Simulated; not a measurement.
# OH2, r2SCAN: a self-consistent calculation at fixed positions

Program: an electronic-structure code (development build), plane waves with its own PAW datasets. The system is an isolated atom, molecule or cluster in a periodic box.

## Input

Lengths are in Å, energies in eV and positions fractional. Keys for the starting density, mixing and convergence are left out.

```yaml
crystal:
  lattice:
    - [11.919272, 0.0, 0.0]
    - [0.0, 12.347935, 0.0]
    - [0.0, 0.0, 11.551547]
  atoms:
    - { symbol: O, position: [0.464739011, 0.521602826, 0.499985405] }
    - { symbol: H, position: [0.466366362, 0.448605423, 0.520466763] }
    - { symbol: H, position: [0.535260989, 0.551394577, 0.479533237] }
kpoints:
  mp_grid: { grid: [1, 1, 1], shift: [0.0, 0.0, 0.0] }
magnetization:
  spin_polarized: false
scf:
  occupations: { method: fermi_dirac, width: 0.0487 }
  lower_state_search: "off"
hamiltonian:
  pseudopotentials: { kind: paw }
  xc: r2scan
basis:
  ecutwfc: 500
```

## Result

- Free energy: -600.2873 eV per cell, -200.0958 eV per atom (its zero depends on the PAW datasets)
- Energy extrapolated to zero smearing: -600.2873 eV per cell
- Valence electrons: 8
- k-points at the start of the run: 1
- Spin: not polarised

Electrons near each atom are the smooth valence density's integral over a sphere (radii in Å: O 0.95, H 0.66). The spheres may overlap, only waves up to 11 Å⁻¹ are summed, and the values aren't ionic charges.

| Atom | Electrons |
|---|---|
| O 1 | 6.04 |
| H 2 | 1.14 |
| H 3 | 1.10 |

Long-wave Fourier components of the smooth valence density, as its integral over the cell times exp(-iG·r), in electrons:

| h k l | d, Å | Re | Im |
|---|---|---|---|
| 0 1 0 | 12.348 | -7.70 | 0.89 |
| 1 0 0 | 11.919 | -7.62 | -1.43 |
| 0 0 1 | 11.552 | -7.76 | 0.00 |
| 1 1 0 | 8.576 | 7.46 | 0.54 |
| 1 -1 0 | 8.576 | 7.21 | 2.22 |
| 0 1 1 | 8.436 | 7.51 | -0.86 |
| 0 1 -1 | 8.436 | 7.45 | -0.86 |
| 1 0 1 | 8.295 | 7.41 | 1.38 |
| 1 0 -1 | 8.295 | 7.37 | 1.39 |
| 1 1 1 | 6.886 | -7.29 | -0.52 |
| 1 1 -1 | 6.886 | -7.19 | -0.53 |
| 1 -1 1 | 6.886 | -6.99 | -2.16 |
| 1 -1 -1 | 6.886 | -7.01 | -2.15 |
| 0 2 0 | 6.174 | 6.87 | -1.64 |

This state isn't known to be the ground state.
